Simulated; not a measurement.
# Ru3Zr3Si3, PBE: a self-consistent calculation at fixed positions

Program: an electronic-structure code (development build), plane waves with its own PAW datasets. The cell is disordered. It was generated, and needn't be a real material.

## Input

Lengths are in Å, energies in eV and positions fractional. Keys for the starting density, mixing and convergence are left out.

```yaml
crystal:
  lattice:
    - [5.177394, -0.374299, -1.292382]
    - [0.859356, 5.3848, -0.896565]
    - [-0.140406, -0.26229, 5.860064]
  atoms:
    - { symbol: Ru, position: [0.443071, 0.688299, 0.376261] }
    - { symbol: Ru, position: [0.881408, 0.413971, 0.923109] }
    - { symbol: Ru, position: [0.629168, 0.008005, 0.765321] }
    - { symbol: Zr, position: [0.596339, 0.187646, 0.346774] }
    - { symbol: Zr, position: [0.259577, 0.5236, 0.717602] }
    - { symbol: Zr, position: [0.06236, 0.009197, 0.155255] }
    - { symbol: Si, position: [0.8984, 0.73507, 0.404031] }
    - { symbol: Si, position: [0.60958, 0.765798, 0.056499] }
    - { symbol: Si, position: [0.157448, 0.012679, 0.658153] }
kpoints:
  mp_grid: { grid: [4, 4, 3], shift: [0.0, 0.5, 0.5] }
magnetization:
  spin_polarized: false
scf:
  occupations: { method: fermi_dirac }
  lower_state_search: "off"
hamiltonian:
  pseudopotentials: { kind: paw }
  xc: pbe
basis:
  ecutwfc: 420
```

## Result

- Free energy: -32095.5405 eV per cell, -3566.1712 eV per atom (its zero depends on the PAW datasets)
- Energy extrapolated to zero smearing: -32095.4069 eV per cell
- Valence electrons: 96
- k-points at the start of the run: 24
- Spin: not polarised

Electrons near each atom are the smooth valence density's integral over a sphere (radii in Å: Ru 1.40, Zr 1.40, Si 1.40). The spheres may overlap, only waves up to 11 Å⁻¹ are summed, and the values aren't ionic charges.

| Atom | Electrons |
|---|---|
| Ru 1 | 15.34 |
| Ru 2 | 15.05 |
| Ru 3 | 15.26 |
| Zr 4 | 10.11 |
| Zr 5 | 10.10 |
| Zr 6 | 10.20 |
| Si 7 | 3.89 |
| Si 8 | 4.10 |
| Si 9 | 3.61 |

Long-wave Fourier components of the smooth valence density, as its integral over the cell times exp(-iG·r), in electrons:

| h k l | d, Å | Re | Im |
|---|---|---|---|
| 0 0 1 | 5.566 | 0.49 | 3.82 |
| 0 1 0 | 5.390 | 3.16 | 2.33 |
| 1 0 0 | 5.151 | -9.98 | 7.72 |
| 1 0 -1 | 4.343 | 24.0 | 6.68 |
| 0 1 -1 | 4.290 | -7.22 | -4.84 |
| 1 1 0 | 3.863 | 5.36 | -0.94 |
| 1 1 -1 | 3.780 | 4.40 | 6.18 |
| 1 -1 0 | 3.599 | -15.7 | 16.2 |
| 0 1 1 | 3.557 | 4.19 | -13.0 |
| 1 0 1 | 3.392 | 13.4 | 11.2 |
| 1 -1 -1 | 3.088 | 5.04 | 6.69 |
| 1 -1 1 | 2.961 | -11.5 | -18.7 |
| 1 1 1 | 2.788 | -15.0 | -22.6 |
| 0 0 2 | 2.783 | -11.7 | 15.5 |

This state isn't known to be the ground state.
